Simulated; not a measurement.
# Cl6Y2, r2SCAN: a self-consistent calculation at fixed positions

Program: an electronic-structure code (development build), plane waves with its own PAW datasets. The cell is disordered. It was generated, and needn't be a real material.

## Input

Lengths are in Å, energies in eV and positions fractional. Keys for the starting density, mixing and convergence are left out.

```yaml
crystal:
  lattice:
    - [7.623081, 0.366742, -1.046095]
    - [1.089695, 5.440707, -0.120062]
    - [-0.187855, 0.793843, 6.58877]
  atoms:
    - { symbol: Cl, position: [0.285967, 0.276784, 0.248477] }
    - { symbol: Cl, position: [0.24586, 0.866805, 0.512025] }
    - { symbol: "Y", position: [0.682075, 0.534607, 0.769764] }
    - { symbol: "Y", position: [0.085101, 0.874756, 0.976015] }
    - { symbol: Cl, position: [0.285701, 0.327197, 0.679643] }
    - { symbol: Cl, position: [0.862471, 0.928043, 0.397594] }
    - { symbol: Cl, position: [0.573617, 0.042874, 0.045509] }
    - { symbol: Cl, position: [0.529766, 0.587797, 0.239229] }
kpoints:
  mp_grid: { grid: [3, 4, 3], shift: [0.0, 0.0, 0.0] }
magnetization:
  spin_polarized: false
scf:
  occupations: { method: gaussian, width: 0.0656 }
  lower_state_search: "off"
hamiltonian:
  pseudopotentials: { kind: paw }
  xc: r2scan
basis:
  ecutwfc: 500
```

## Result

- Free energy: -14224.0990 eV per cell, -1778.0124 eV per atom (its zero depends on the PAW datasets)
- Energy extrapolated to zero smearing: -14224.0858 eV per cell
- Valence electrons: 64
- k-points at the start of the run: 19
- Spin: not polarised

Electrons near each atom are the smooth valence density's integral over a sphere (radii in Å: Cl 1.28, Y 1.40). The spheres may overlap, only waves up to 11 Å⁻¹ are summed, and the values aren't ionic charges.

| Atom | Electrons |
|---|---|
| Cl 1 | 6.05 |
| Cl 2 | 6.07 |
| Y 3 | 8.37 |
| Y 4 | 8.38 |
| Cl 5 | 6.07 |
| Cl 6 | 6.08 |
| Cl 7 | 6.04 |
| Cl 8 | 6.11 |

Long-wave Fourier components of the smooth valence density, as its integral over the cell times exp(-iG·r), in electrons:

| h k l | d, Å | Re | Im |
|---|---|---|---|
| 1 0 0 | 7.341 | -6.38 | -6.26 |
| 0 0 1 | 6.497 | 2.23 | -1.91 |
| 1 0 -1 | 5.386 | 0.46 | 1.31 |
| 0 1 0 | 5.334 | 3.78 | 4.68 |
| 1 1 0 | 4.981 | 5.06 | 2.03 |
| 1 0 1 | 4.471 | -3.35 | 6.20 |
| 0 1 1 | 4.424 | 2.54 | -6.72 |
| 1 1 -1 | 3.954 | -5.51 | 1.29 |
| 1 1 1 | 3.952 | 5.78 | 2.08 |
| 0 1 -1 | 3.876 | 1.93 | 6.29 |
| 1 -1 0 | 3.860 | 15.2 | -8.86 |
| 2 0 0 | 3.671 | -7.34 | -7.11 |
| 1 -1 -1 | 3.645 | -11.2 | -2.13 |
| 2 0 -1 | 3.485 | 5.88 | -5.38 |

This state isn't known to be the ground state.
